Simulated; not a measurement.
# AuZn, PBE: a self-consistent calculation at fixed positions

Program: an electronic-structure code (development build), plane waves with its own PAW datasets. The cell is strained, with displaced atoms. It was generated, and needn't be a real material.

## Input

Lengths are in Å, energies in eV and positions fractional. Keys for the starting density, mixing and convergence are left out.

```yaml
crystal:
  lattice:
    - [3.180225, 0.022645, 0.03282]
    - [0.022645, 3.17056, 0.046793]
    - [0.03282, 0.046793, 3.233233]
  atoms:
    - { symbol: Au, position: [0.066476, 0.981599, 0.978516] }
    - { symbol: Zn, position: [0.494556, 0.480184, 0.485533] }
kpoints:
  mp_grid: { grid: [6, 6, 6], shift: [0.0, 0.0, 0.0] }
magnetization:
  spin_polarized: false
scf:
  occupations: { method: fermi_dirac }
  lower_state_search: "off"
hamiltonian:
  pseudopotentials: { kind: paw }
  xc: pbe
basis:
  ecutwfc: 420
```

## Result

- Free energy: -16468.6790 eV per cell, -8234.3395 eV per atom (its zero depends on the PAW datasets)
- Energy extrapolated to zero smearing: -16468.6677 eV per cell
- Valence electrons: 31
- k-points at the start of the run: 112
- Spin: not polarised

Electrons near each atom are the smooth valence density's integral over a sphere (radii in Å: Au 1.40, Zn 1.40). The spheres may overlap, only waves up to 11 Å⁻¹ are summed, and the values aren't ionic charges.

| Atom | Electrons |
|---|---|
| Au 1 | 17.90 |
| Zn 2 | 11.33 |

Long-wave Fourier components of the smooth valence density, as its integral over the cell times exp(-iG·r), in electrons:

| h k l | d, Å | Re | Im |
|---|---|---|---|
| 0 0 1 | 3.232 | 3.63 | 0.89 |
| 1 0 0 | 3.179 | 2.55 | -5.32 |
| 0 1 0 | 3.169 | 3.59 | 0.34 |
| 0 1 1 | 2.296 | 15.3 | 3.66 |
| 1 0 1 | 2.290 | 15.3 | -1.53 |
| 1 1 0 | 2.260 | 15.0 | -1.42 |
| 1 0 -1 | 2.244 | 14.1 | -4.80 |
| 0 1 -1 | 2.231 | 15.2 | 0.07 |
| 1 -1 0 | 2.229 | 14.1 | -4.85 |
| 1 1 1 | 1.883 | 0.35 | -2.56 |
| 1 -1 -1 | 1.840 | -1.11 | -2.69 |
| 1 -1 1 | 1.830 | -0.40 | -2.33 |
| 1 1 -1 | 1.823 | -0.50 | -2.92 |
| 0 0 2 | 1.616 | 9.59 | 2.17 |

This state isn't known to be the ground state.
